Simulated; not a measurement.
# Cd4Pd4Yb4, PBE: a self-consistent calculation at fixed positions

Program: an electronic-structure code (development build), plane waves with its own PAW datasets. The cell is a known structure type with other elements put in, then strained and with its atoms displaced. It was generated, and needn't be a real material.

## Input

Lengths are in Å, energies in eV and positions fractional. Keys for the starting density, mixing and convergence are left out.

```yaml
crystal:
  lattice:
    - [7.287961, -0.071271, -0.082939]
    - [-0.042023, 4.338449, 0.028571]
    - [-0.096038, 0.05611, 8.310006]
  atoms:
    - { symbol: Cd, position: [0.1539, 0.236268, 0.053983] }
    - { symbol: Cd, position: [0.335519, 0.787636, 0.559262] }
    - { symbol: Cd, position: [0.630079, 0.220801, 0.418293] }
    - { symbol: Cd, position: [0.843196, 0.744965, 0.926702] }
    - { symbol: Pd, position: [0.255198, 0.287209, 0.3887] }
    - { symbol: Pd, position: [0.252068, 0.712778, 0.868574] }
    - { symbol: Pd, position: [0.756064, 0.212829, 0.091781] }
    - { symbol: Pd, position: [0.730462, 0.792747, 0.635481] }
    - { symbol: Yb, position: [0.023442, 0.238157, 0.703931] }
    - { symbol: Yb, position: [0.445834, 0.810288, 0.183541] }
    - { symbol: Yb, position: [0.535924, 0.283421, 0.832769] }
    - { symbol: Yb, position: [0.961152, 0.753772, 0.314934] }
kpoints:
  mp_grid: { grid: [3, 4, 2], shift: [0.5, 0.5, 0.0] }
magnetization:
  spin_polarized: false
scf:
  occupations: { method: fermi_dirac }
  lower_state_search: "off"
hamiltonian:
  pseudopotentials: { kind: paw }
  xc: pbe
basis:
  ecutwfc: 420
```

## Result

- Free energy: -116095.8611 eV per cell, -9674.6551 eV per atom (its zero depends on the PAW datasets)
- Energy extrapolated to zero smearing: -116095.6210 eV per cell
- Valence electrons: 248
- k-points at the start of the run: 12
- Spin: not polarised

Electrons near each atom are the smooth valence density's integral over a sphere (radii in Å: Cd 1.40, Pd 1.40, Yb 1.40). The spheres may overlap, only waves up to 11 Å⁻¹ are summed, and the values aren't ionic charges.

| Atom | Electrons |
|---|---|
| Cd 1 | 18.88 |
| Cd 2 | 18.91 |
| Cd 3 | 18.84 |
| Cd 4 | 18.99 |
| Pd 5 | 17.37 |
| Pd 6 | 17.38 |
| Pd 7 | 17.40 |
| Pd 8 | 17.35 |
| Yb 9 | 22.04 |
| Yb 10 | 22.06 |
| Yb 11 | 22.09 |
| Yb 12 | 21.98 |

Long-wave Fourier components of the smooth valence density, as its integral over the cell times exp(-iG·r), in electrons:

| h k l | d, Å | Re | Im |
|---|---|---|---|
| 0 0 1 | 8.308 | 7.22 | 4.65 |
| 1 0 0 | 7.285 | -2.65 | -2.68 |
| 1 0 -1 | 5.540 | 10.9 | 1.43 |
| 1 0 1 | 5.417 | 2.57 | 8.54 |
| 0 1 0 | 4.338 | 13.2 | -1.19 |
| 0 0 2 | 4.154 | -4.45 | 12.5 |
| 0 1 1 | 3.866 | 1.53 | -15.0 |
| 0 1 -1 | 3.825 | -9.95 | 2.54 |
| 1 -1 0 | 3.759 | -5.60 | 5.51 |
| 1 1 0 | 3.696 | -3.06 | 8.96 |
| 1 0 -2 | 3.644 | -8.71 | -0.84 |
| 2 0 0 | 3.643 | -8.44 | 3.76 |
| 1 0 2 | 3.574 | -2.60 | -3.53 |
| 1 -1 -1 | 3.455 | 8.73 | -9.97 |

This state isn't known to be the ground state.
